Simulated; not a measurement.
# Y2O4Cu2, PBE: a self-consistent calculation at fixed positions

Program: an electronic-structure code (development build), plane waves with its own PAW datasets. The cell matches entry 1531596 of the Crystallography Open Database, at 1.037 times its volume per atom.

## Input

Lengths are in Å, energies in eV and positions fractional. Keys for the starting density, mixing and convergence are left out.

```yaml
crystal:
  lattice:
    - [1.791128, 3.102321, 0.0]
    - [-1.791128, 3.102321, 0.0]
    - [0.0, 0.0, 11.543354]
  atoms:
    - { symbol: "Y", position: [0.0, 0.0, 0.0] }
    - { symbol: "Y", position: [0.0, 0.0, 0.5] }
    - { symbol: O, position: [0.3333, 0.3334, 0.0905] }
    - { symbol: O, position: [0.6666, 0.6667, 0.5905] }
    - { symbol: O, position: [0.3333, 0.3334, 0.4095] }
    - { symbol: O, position: [0.6667, 0.6667, 0.9095] }
    - { symbol: Cu, position: [0.3333, 0.3334, 0.25] }
    - { symbol: Cu, position: [0.6666, 0.6667, 0.75] }
kpoints:
  mp_grid: { grid: [6, 6, 2], shift: [0.0, 0.0, 0.5] }
magnetization:
  spin_polarized: false
scf:
  occupations: { method: fermi_dirac }
  lower_state_search: "off"
hamiltonian:
  pseudopotentials: { kind: paw }
  xc: pbe
basis:
  ecutwfc: 420
```

## Result

- Free energy: -23226.6101 eV per cell, -2903.3263 eV per atom (its zero depends on the PAW datasets)
- Energy extrapolated to zero smearing: -23226.6101 eV per cell
- Valence electrons: 84
- k-points at the start of the run: 36
- Spin: not polarised

Electrons near each atom are the smooth valence density's integral over a sphere (radii in Å: Y 1.40, O 0.95, Cu 1.40). The spheres may overlap, only waves up to 11 Å⁻¹ are summed, and the values aren't ionic charges.

| Atom | Electrons |
|---|---|
| Y 1 | 8.93 |
| Y 2 | 8.93 |
| O 3 | 5.71 |
| O 4 | 5.71 |
| O 5 | 5.71 |
| O 6 | 5.71 |
| Cu 7 | 18.93 |
| Cu 8 | 18.93 |

Long-wave Fourier components of the smooth valence density, as its integral over the cell times exp(-iG·r), in electrons:

| h k l | d, Å | Re | Im |
|---|---|---|---|
| 0 0 2 | 5.772 | -8.35 | 0.00 |
| 0 1 0 | 3.102 | -13.1 | 0.01 |
| 1 0 0 | 3.102 | -13.1 | -0.01 |
| 1 1 0 | 3.102 | -13.1 | 0.00 |
| 0 1 1 | 2.996 | -33.6 | 0.01 |
| 0 1 -1 | 2.996 | 33.6 | -0.01 |
| 1 0 1 | 2.996 | -33.6 | -0.01 |
| 1 0 -1 | 2.996 | 33.6 | 0.01 |
| 1 1 1 | 2.996 | 33.6 | 0.00 |
| 1 1 -1 | 2.996 | -33.6 | 0.00 |
| 0 0 4 | 2.886 | 27.5 | 0.00 |
| 0 1 2 | 2.733 | 19.8 | 0.00 |
| 0 1 -2 | 2.733 | 19.8 | 0.00 |
| 1 0 2 | 2.733 | 19.8 | 0.01 |

This state isn't known to be the ground state.
